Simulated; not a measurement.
# O6Ti2Co2, PBE: a self-consistent calculation at fixed positions

Program: an electronic-structure code (development build), plane waves with its own PAW datasets. The cell is a slab in vacuum. It was generated, and needn't be a real material.

## Input

Lengths are in Å, energies in eV and positions fractional. Keys for the starting density, mixing and convergence are left out.

```yaml
crystal:
  lattice:
    - [5.560715, 0.0, 0.0]
    - [0.99609, 7.469858, 0.0]
    - [0.0, 0.0, 13.115966]
  atoms:
    - { symbol: O, position: [0.286343, 0.323021, 0.043898] }
    - { symbol: O, position: [0.619637, 0.027687, 0.03297] }
    - { symbol: O, position: [0.923258, 0.69193, 0.053713] }
    - { symbol: O, position: [0.081791, 0.032969, 0.100577] }
    - { symbol: O, position: [0.784628, 0.354305, 0.112056] }
    - { symbol: O, position: [0.492974, 0.650656, 0.088771] }
    - { symbol: Ti, position: [0.765113, 0.62402, 0.164714] }
    - { symbol: Ti, position: [0.119255, 0.25307, 0.167567] }
    - { symbol: Co, position: [0.135337, 0.780236, 0.166673] }
    - { symbol: Co, position: [0.72064, 0.096097, 0.185549] }
kpoints:
  mp_grid: { grid: [3, 3, 1], shift: [0.5, 0.5, 0.0] }
magnetization:
  spin_polarized: false
scf:
  occupations: { method: fermi_dirac }
  lower_state_search: "off"
hamiltonian:
  pseudopotentials: { kind: paw }
  xc: pbe
basis:
  ecutwfc: 420
```

## Result

- Free energy: -18641.3712 eV per cell, -1864.1371 eV per atom (its zero depends on the PAW datasets)
- Energy extrapolated to zero smearing: -18641.0566 eV per cell
- Valence electrons: 94
- k-points at the start of the run: 5
- Spin: not polarised

Electrons near each atom are the smooth valence density's integral over a sphere (radii in Å: O 0.95, Ti 1.40, Co 1.39). The spheres may overlap, only waves up to 11 Å⁻¹ are summed, and the values aren't ionic charges.

| Atom | Electrons |
|---|---|
| O 1 | 5.30 |
| O 2 | 5.16 |
| O 3 | 5.48 |
| O 4 | 5.46 |
| O 5 | 5.46 |
| O 6 | 5.47 |
| Ti 7 | 11.70 |
| Ti 8 | 11.16 |
| Co 9 | 16.19 |
| Co 10 | 16.02 |

Long-wave Fourier components of the smooth valence density, as the integral over the cell of the density times exp(-iG·r), in electrons:

| h k l | d, Å | Re | Im |
|---|---|---|---|
| 0 0 1 | 13.116 | 58.3 | -64.5 |
| 0 1 0 | 7.470 | 8.17 | 1.65 |
| 0 0 2 | 6.558 | -8.92 | -68.0 |
| 0 1 1 | 6.491 | 4.28 | -5.64 |
| 0 1 -1 | 6.491 | 1.24 | 8.43 |
| 1 0 0 | 5.512 | 15.6 | 10.1 |
| 1 0 1 | 5.082 | 15.7 | -9.69 |
| 1 0 -1 | 5.082 | -0.92 | 18.5 |
| 0 1 2 | 4.928 | -2.63 | -3.82 |
| 0 1 -2 | 4.928 | -8.72 | 3.64 |
| 1 1 0 | 4.745 | 4.65 | 7.69 |
| 1 1 1 | 4.462 | 3.76 | -4.32 |
| 1 1 -1 | 4.462 | -4.31 | 11.9 |
| 0 0 3 | 4.372 | -40.6 | -21.3 |

This state isn't known to be the ground state. Spin polarisation was switched off, and a magnetic state may lie much lower.
